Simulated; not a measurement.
# LaSe2Cu2, PBE +U: a self-consistent calculation at fixed positions

Program: an electronic-structure code (development build), plane waves with its own PAW datasets. The cell is a known structure type with other elements put in, then strained and with its atoms displaced. It was generated, and needn't be a real material.

## Input

Lengths are in Å, energies in eV and positions fractional. Keys for the starting density, mixing and convergence are left out.

```yaml
crystal:
  lattice:
    - [0.073495, 3.978536, -0.069645]
    - [3.970766, 0.073495, -0.122555]
    - [2.222124, 2.139666, -6.485506]
  atoms:
    - { symbol: La, position: [0.99051, 0.967176, 0.996759] }
    - { symbol: Se, position: [0.361288, 0.395163, 0.279835] }
    - { symbol: Se, position: [0.602469, 0.630758, 0.727485] }
    - { symbol: Cu, position: [0.726031, 0.24658, 0.480496], spin: 1, spin_axis: [0.11962, -0.54358, -0.83079] }
    - { symbol: Cu, position: [0.224355, 0.771982, 0.479365], spin: 1, spin_axis: [0.97241, -0.04632, 0.22865] }
kpoints:
  mp_grid: { grid: [5, 5, 3], shift: [0.5, 0.0, 0.5] }
magnetization:
  noncollinear: true
  spin_orbit: false
scf:
  occupations: { method: fermi_dirac }
hamiltonian:
  pseudopotentials: { kind: paw }
  xc: pbe
  hubbard:
    projectors: all-electron-ortho-atomic
    sites: [{ species: Cu, l: d, u_eff: 1.51 }]
basis:
  ecutwfc: 420
```

## Result

- Free energy: -30441.8541 eV per cell, -6088.3708 eV per atom (its zero depends on the PAW datasets)
- Energy extrapolated to zero smearing: -30441.8243 eV per cell
- Valence electrons: 81
- k-points at the start of the run: 75
- Spin: spinor wavefunctions, with every site's spin moment under 0.01 μB

Electrons near each atom are the smooth valence density's integral over a sphere (radii in Å: La 1.40, Se 1.40, Cu 1.40). The spheres may overlap, only waves up to 11 Å⁻¹ are summed, and the values aren't ionic charges.

| Atom | Electrons |
|---|---|
| La 1 | 8.20 |
| Se 2 | 15.31 |
| Se 3 | 15.15 |
| Cu 4 | 18.71 |
| Cu 5 | 18.69 |

Eigenvalues of the Hubbard occupation matrices (spin and orbital together):

- Cu 4 3d: 0.97 0.97 0.98 0.98 0.98 0.98 0.99 0.99 0.99 0.99
- Cu 5 3d: 0.98 0.98 0.98 0.98 0.98 0.98 0.99 0.99 0.99 0.99

Long-wave Fourier components of the smooth valence density, as its integral over the cell times exp(-iG·r), in electrons:

| h k l | d, Å | Re | Im |
|---|---|---|---|
| 0 0 1 | 6.378 | -31.5 | -4.17 |
| 0 1 1 | 3.852 | -10.5 | 2.54 |
| 1 0 1 | 3.832 | -8.56 | -0.92 |
| 1 0 0 | 3.759 | -12.2 | -1.68 |
| 0 1 0 | 3.721 | -10.3 | 2.49 |
| 0 0 2 | 3.189 | 12.1 | 8.68 |
| 0 1 2 | 2.992 | 25.7 | -1.14 |
| 1 0 2 | 2.954 | 23.8 | 1.86 |
| 1 1 1 | 2.857 | -3.82 | -5.13 |
| 1 0 -1 | 2.856 | 20.2 | 2.44 |
| 0 1 -1 | 2.814 | 17.5 | 0.15 |
| 1 -1 0 | 2.758 | -3.85 | -2.44 |
| 1 1 2 | 2.677 | 21.1 | 10.5 |
| 1 -1 -1 | 2.550 | 26.1 | 1.15 |

This state isn't known to be the ground state.
